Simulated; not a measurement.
# O8Cd2Hg2, PBE: a self-consistent calculation at fixed positions

Program: an electronic-structure code (development build), plane waves with its own PAW datasets. The cell is a known structure type with other elements put in, at an estimated volume. It was generated, and needn't be a real material.

## Input

Lengths are in Å, energies in eV and positions fractional. Keys for the starting density, mixing and convergence are left out.

```yaml
crystal:
  lattice:
    - [0.0, 6.227534, 0.0]
    - [5.801738, -3.113767, 0.0]
    - [2.008876, 0.0, -4.905456]
  atoms:
    - { symbol: O, position: [0.1888, 0.1964, 0.968] }
    - { symbol: O, position: [0.9924, 0.8036, 0.532] }
    - { symbol: O, position: [0.8112, 0.8036, 0.032] }
    - { symbol: O, position: [0.0076, 0.1964, 0.468] }
    - { symbol: O, position: [0.4782, 0.2282, 0.5312] }
    - { symbol: O, position: [0.25, 0.7718, 0.9688] }
    - { symbol: O, position: [0.5218, 0.7718, 0.4688] }
    - { symbol: O, position: [0.75, 0.2282, 0.0312] }
    - { symbol: Cd, position: [0.18801, 0.0, 0.75] }
    - { symbol: Cd, position: [0.81199, 0.0, 0.25] }
    - { symbol: Hg, position: [0.5, 0.5, 0.0] }
    - { symbol: Hg, position: [0.0, 0.5, 0.5] }
kpoints:
  mp_grid: { grid: [4, 4, 4], shift: [0.0, 0.0, 0.0] }
magnetization:
  spin_polarized: false
scf:
  occupations: { method: tetrahedron }
  lower_state_search: "off"
hamiltonian:
  pseudopotentials: { kind: paw }
  xc: pbe
basis:
  ecutwfc: 420
```

## Result

- Free energy: -48646.6362 eV per cell, -4053.8863 eV per atom (its zero depends on the PAW datasets)
- Valence electrons: 128
- k-points at the start of the run: 24
- Spin: not polarised

Electrons near each atom are the smooth valence density's integral over a sphere (radii in Å: O 0.95, Cd 1.40, Hg 1.40). The spheres may overlap, only waves up to 11 Å⁻¹ are summed, and the values aren't ionic charges.

| Atom | Electrons |
|---|---|
| O 1 | 5.54 |
| O 2 | 5.54 |
| O 3 | 5.54 |
| O 4 | 5.54 |
| O 5 | 5.52 |
| O 6 | 5.52 |
| O 7 | 5.52 |
| O 8 | 5.52 |
| Cd 9 | 20.02 |
| Cd 10 | 20.02 |
| Hg 11 | 18.46 |
| Hg 12 | 18.46 |

Long-wave Fourier components of the smooth valence density, as its integral over the cell times exp(-iG·r), in electrons:

| h k l | d, Å | Re | Im |
|---|---|---|---|
| 1 0 0 | 5.387 | 17.2 | 0.00 |
| 1 -1 0 | 5.387 | 17.2 | 0.00 |
| 0 1 0 | 5.369 | 10.9 | 0.00 |
| 1 0 1 | 4.028 | 6.35 | 0.00 |
| 1 -1 -1 | 4.028 | -6.35 | 0.00 |
| 1 0 -1 | 3.326 | -53.1 | 0.00 |
| 1 -1 1 | 3.326 | 53.1 | 0.00 |
| 1 1 1 | 3.128 | 50.7 | 0.00 |
| 1 -2 -1 | 3.128 | -50.7 | 0.00 |
| 2 -1 0 | 3.114 | -39.9 | 0.00 |
| 1 1 0 | 3.103 | 12.5 | 0.00 |
| 1 -2 0 | 3.103 | 12.5 | 0.00 |
| 2 0 0 | 2.694 | 7.17 | 0.00 |
| 2 -2 0 | 2.694 | 7.17 | 0.00 |

This state isn't known to be the ground state.
